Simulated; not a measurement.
# Pd2F4, r2SCAN: a self-consistent calculation at fixed positions

Program: an electronic-structure code (development build), plane waves with its own PAW datasets. The cell is a known structure type with other elements put in, at an estimated volume. It was generated, and needn't be a real material.

## Input

Lengths are in Å, energies in eV and positions fractional. Keys for the starting density, mixing and convergence are left out.

```yaml
crystal:
  lattice:
    - [5.10256426, 0.0, 0.0]
    - [0.0, 5.10256426, 0.0]
    - [0.0, 0.0, 3.35417917]
  atoms:
    - { symbol: Pd, position: [0.0, 0.0, 0.0], spin: 2.0 }
    - { symbol: Pd, position: [0.5, 0.5, 0.5], spin: -2.0 }
    - { symbol: F, position: [0.304, 0.304, 0.0] }
    - { symbol: F, position: [0.696, 0.696, 0.0] }
    - { symbol: F, position: [0.804, 0.196, 0.5] }
    - { symbol: F, position: [0.196, 0.804, 0.5] }
kpoints:
  mp_grid: { grid: [4, 4, 5], shift: [0.0, 0.0, 0.0] }
magnetization:
  spin_polarized: true
scf:
  occupations: { method: fermi_dirac, width: 0.076 }
hamiltonian:
  pseudopotentials: { kind: paw }
  xc: r2scan
basis:
  ecutwfc: 500
```

## Result

- Free energy: -17207.3498 eV per cell, -2867.8916 eV per atom (its zero depends on the PAW datasets)
- Energy extrapolated to zero smearing: -17207.3498 eV per cell
- Valence electrons: 64
- k-points at the start of the run: 21
- Spin: collinear
- Total spin moment of the cell: about 0.0 μB

Electrons near each atom are the smooth valence density's integral over a sphere (radii in Å: Pd 1.40, F 0.96). The spheres may overlap, only waves up to 11 Å⁻¹ are summed, and the values aren't ionic charges. The spin moments are the program's own, from other spheres that don't overlap.

| Atom | Electrons | Spin moment, μB |
|---|---|---|
| Pd 1 | 16.84 | 1.36 |
| Pd 2 | 16.84 | -1.36 |
| F 3 | 6.70 | -0.07 |
| F 4 | 6.70 | -0.07 |
| F 5 | 6.70 | 0.07 |
| F 6 | 6.70 | 0.07 |

Long-wave Fourier components of the smooth valence density, as its integral over the cell times exp(-iG·r), in electrons:

| h k l | d, Å | Re | Im |
|---|---|---|---|
| 1 1 0 | 3.608 | 28.4 | 0.00 |
| 1 -1 0 | 3.608 | 28.4 | 0.00 |
| 0 1 1 | 2.803 | 14.8 | 0.00 |
| 0 1 -1 | 2.803 | 14.8 | 0.00 |
| 1 0 1 | 2.803 | 14.8 | 0.00 |
| 1 0 -1 | 2.803 | 14.8 | 0.00 |
| 0 2 0 | 2.551 | 4.69 | 0.00 |
| 2 0 0 | 2.551 | 4.69 | 0.00 |
| 1 1 1 | 2.457 | -17.1 | 0.00 |
| 1 1 -1 | 2.457 | -17.1 | 0.00 |
| 1 -1 1 | 2.457 | 17.1 | 0.00 |
| 1 -1 -1 | 2.457 | 17.1 | 0.00 |
| 1 2 0 | 2.282 | 10.7 | 0.00 |
| 1 -2 0 | 2.282 | -10.7 | 0.00 |

This state isn't known to be the ground state.
